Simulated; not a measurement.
# Ho2Ag2Sn2, PBE: a self-consistent calculation at fixed positions

Program: an electronic-structure code (development build), plane waves with its own PAW datasets. The cell is strained, with displaced atoms. It was generated, and needn't be a real material.

## Input

Lengths are in Å, energies in eV and positions fractional. Keys for the starting density, mixing and convergence are left out.

```yaml
crystal:
  lattice:
    - [2.485522, 4.092087, -0.053424]
    - [-2.370881, 4.025899, -0.006903]
    - [-0.072858, -0.054548, 7.45964]
  atoms:
    - { symbol: Ho, position: [0.982972, 0.982083, 0.010701] }
    - { symbol: Ho, position: [0.000337, 0.987871, 0.491995] }
    - { symbol: Ag, position: [0.346381, 0.357017, 0.70506] }
    - { symbol: Ag, position: [0.670887, 0.679291, 0.183052] }
    - { symbol: Sn, position: [0.349583, 0.288725, 0.307153] }
    - { symbol: Sn, position: [0.646629, 0.686508, 0.790719] }
kpoints:
  mp_grid: { grid: [4, 5, 3], shift: [0.0, 0.5, 0.5] }
magnetization:
  spin_polarized: false
scf:
  occupations: { method: fermi_dirac }
  lower_state_search: "off"
hamiltonian:
  pseudopotentials: { kind: paw }
  xc: pbe
basis:
  ecutwfc: 420
```

## Result

- Free energy: -49866.3032 eV per cell, -8311.0505 eV per atom (its zero depends on the PAW datasets)
- Energy extrapolated to zero smearing: -49865.5814 eV per cell
- Valence electrons: 108
- k-points at the start of the run: 31
- Spin: not polarised

Electrons near each atom are the smooth valence density's integral over a sphere (radii in Å: Ho 1.40, Ag 1.40, Sn 1.40). The spheres may overlap, only waves up to 11 Å⁻¹ are summed, and the values aren't ionic charges.

| Atom | Electrons |
|---|---|
| Ho 1 | 18.93 |
| Ho 2 | 18.94 |
| Ag 3 | 18.16 |
| Ag 4 | 18.17 |
| Sn 5 | 12.38 |
| Sn 6 | 12.37 |

Long-wave Fourier components of the smooth valence density, as its integral over the cell times exp(-iG·r), in electrons:

| h k l | d, Å | Re | Im |
|---|---|---|---|
| 0 0 1 | 7.458 | 1.03 | -1.03 |
| 1 0 0 | 4.217 | 4.20 | 2.44 |
| 0 1 0 | 4.116 | 9.77 | 4.38 |
| 1 1 0 | 4.058 | 6.82 | 5.91 |
| 0 0 2 | 3.729 | -6.84 | -7.91 |
| 1 0 -1 | 3.709 | -8.44 | 18.6 |
| 1 0 1 | 3.634 | 8.18 | 11.0 |
| 0 1 1 | 3.617 | 5.30 | 8.21 |
| 0 1 -1 | 3.590 | -5.73 | 20.4 |
| 1 1 -1 | 3.586 | 6.91 | -13.9 |
| 1 1 1 | 3.543 | -10.2 | -7.72 |
| 1 0 -2 | 2.827 | 39.0 | -0.25 |
| 0 1 2 | 2.776 | 43.5 | 7.23 |
| 1 1 -2 | 2.765 | 40.9 | 0.31 |

This state isn't known to be the ground state.
